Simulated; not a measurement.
# O6B2V2, a composed functional: a self-consistent calculation at fixed positions

Program: an electronic-structure code (development build), plane waves with its own PAW datasets. The cell is a known structure type with other elements put in, at an estimated volume. It was generated, and needn't be a real material.

## Input

Lengths are in Å, energies in eV and positions fractional. Keys for the starting density, mixing and convergence are left out.

```yaml
crystal:
  lattice:
    - [1.841764, 3.190027, 0.0]
    - [-1.841764, 3.190027, 0.0]
    - [0.0, 0.0, 7.69035]
  atoms:
    - { symbol: O, position: [0.148, 0.148, 0.25] }
    - { symbol: O, position: [0.852, 0.296, 0.75] }
    - { symbol: O, position: [0.704, 0.148, 0.25] }
    - { symbol: O, position: [0.852, 0.852, 0.75] }
    - { symbol: O, position: [0.148, 0.704, 0.25] }
    - { symbol: O, position: [0.296, 0.852, 0.75] }
    - { symbol: B, position: [0.3333, 0.3334, 0.25] }
    - { symbol: B, position: [0.6666, 0.6667, 0.75] }
    - { symbol: V, position: [0.0, 0.0, 0.0] }
    - { symbol: V, position: [0.0, 0.0, 0.5] }
kpoints:
  mp_grid: { grid: [6, 6, 3], shift: [0.0, 0.0, 0.0] }
magnetization:
  spin_polarized: false
scf:
  occupations: { method: fermi_dirac, width: 0.0258 }
  lower_state_search: "off"
hamiltonian:
  pseudopotentials: { kind: paw }
  xc:
    exchange: { pbe: { weight: 1.0, kappa: 1.288, mu: 0.2386 } }
    correlation: pbe
basis:
  ecutwfc: 420
```

## Result

- Free energy: -9551.8886 eV per cell, -955.1889 eV per atom (its zero depends on the PAW datasets)
- Energy extrapolated to zero smearing: -9551.8727 eV per cell
- Valence electrons: 68
- k-points at the start of the run: 26
- Spin: not polarised

Electrons near each atom are the smooth valence density's integral over a sphere (radii in Å: O 0.95, B 1.15, V 1.40). The spheres may overlap, only waves up to 11 Å⁻¹ are summed, and the values aren't ionic charges.

| Atom | Electrons |
|---|---|
| O 1 | 6.22 |
| O 2 | 6.22 |
| O 3 | 6.22 |
| O 4 | 6.22 |
| O 5 | 6.22 |
| O 6 | 6.22 |
| B 7 | 8.44 |
| B 8 | 8.44 |
| V 9 | 12.17 |
| V 10 | 12.17 |

Long-wave Fourier components of the smooth valence density, as the integral over the cell of the density times exp(-iG·r), in electrons:

| h k l | d, Å | Re | Im |
|---|---|---|---|
| 0 0 2 | 3.845 | -14.1 | 0.00 |
| 0 1 0 | 3.190 | 24.0 | 0.00 |
| 1 0 0 | 3.190 | 24.0 | 0.00 |
| 1 1 0 | 3.190 | 24.0 | 0.00 |
| 0 1 1 | 2.947 | -7.93 | 0.00 |
| 0 1 -1 | 2.947 | 7.93 | 0.00 |
| 1 0 1 | 2.947 | -7.93 | 0.00 |
| 1 0 -1 | 2.947 | 7.93 | 0.00 |
| 1 1 1 | 2.947 | 7.93 | 0.00 |
| 1 1 -1 | 2.947 | -7.93 | 0.00 |
| 0 1 2 | 2.455 | 8.36 | 0.00 |
| 0 1 -2 | 2.455 | 8.36 | 0.00 |
| 1 0 2 | 2.455 | 8.36 | 0.00 |
| 1 0 -2 | 2.455 | 8.36 | 0.00 |

This state isn't known to be the ground state.
